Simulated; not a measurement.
# PbTiO3, revPBE: a self-consistent calculation at fixed positions

Program: an electronic-structure code (development build), plane waves with its own PAW datasets. The cell matches entry 2107524 of the Crystallography Open Database, at 1.010 times its volume per atom.

## Input

Lengths are in Å, energies in eV and positions fractional. Keys for the starting density, mixing and convergence are left out.

```yaml
crystal:
  lattice:
    - [3.93442687, 0.0, 0.0]
    - [0.0, 3.93442687, 0.0]
    - [0.0, 0.0, 4.1164434]
  atoms:
    - { symbol: Pb, position: [0.0, 0.0, 0.0] }
    - { symbol: Ti, position: [0.5, 0.5, 0.5325] }
    - { symbol: O, position: [0.5, 0.5, 0.096] }
    - { symbol: O, position: [0.5, 0.0, 0.596] }
    - { symbol: O, position: [0.0, 0.5, 0.596] }
kpoints:
  mp_grid: { grid: [5, 5, 5], shift: [0.5, 0.5, 0.5] }
magnetization:
  spin_polarized: false
scf:
  occupations: { method: fermi_dirac }
  lower_state_search: "off"
hamiltonian:
  pseudopotentials: { kind: paw }
  xc: revpbe
basis:
  ecutwfc: 420
```

## Result

- Free energy: -16130.0994 eV per cell, -3226.0199 eV per atom (its zero depends on the PAW datasets)
- Energy extrapolated to zero smearing: -16130.0994 eV per cell
- Valence electrons: 44
- k-points at the start of the run: 18
- Spin: not polarised

Electrons near each atom are the smooth valence density's integral over a sphere (radii in Å: Pb 1.40, Ti 1.40, O 0.95). The spheres may overlap, only waves up to 11 Å⁻¹ are summed, and the values aren't ionic charges.

| Atom | Electrons |
|---|---|
| Pb 1 | 11.81 |
| Ti 2 | 11.93 |
| O 3 | 5.69 |
| O 4 | 5.70 |
| O 5 | 5.70 |

Long-wave Fourier components of the smooth valence density, as its integral over the cell times exp(-iG·r), in electrons:

| h k l | d, Å | Re | Im |
|---|---|---|---|
| 0 0 1 | 4.116 | -3.29 | 4.68 |
| 0 1 0 | 3.934 | -4.35 | 0.00 |
| 1 0 0 | 3.934 | -4.35 | 0.00 |
| 0 1 1 | 2.844 | 10.2 | 1.08 |
| 0 1 -1 | 2.844 | 10.2 | -1.08 |
| 1 0 1 | 2.844 | 10.2 | 1.08 |
| 1 0 -1 | 2.844 | 10.2 | -1.08 |
| 1 1 0 | 2.782 | 9.32 | 0.00 |
| 1 -1 0 | 2.782 | 9.32 | 0.00 |
| 1 1 1 | 2.305 | 8.81 | -5.07 |
| 1 1 -1 | 2.305 | 8.81 | 5.07 |
| 1 -1 1 | 2.305 | 8.81 | -5.07 |
| 1 -1 -1 | 2.305 | 8.81 | 5.07 |
| 0 0 2 | 2.058 | 12.4 | -10.9 |

This state isn't known to be the ground state.
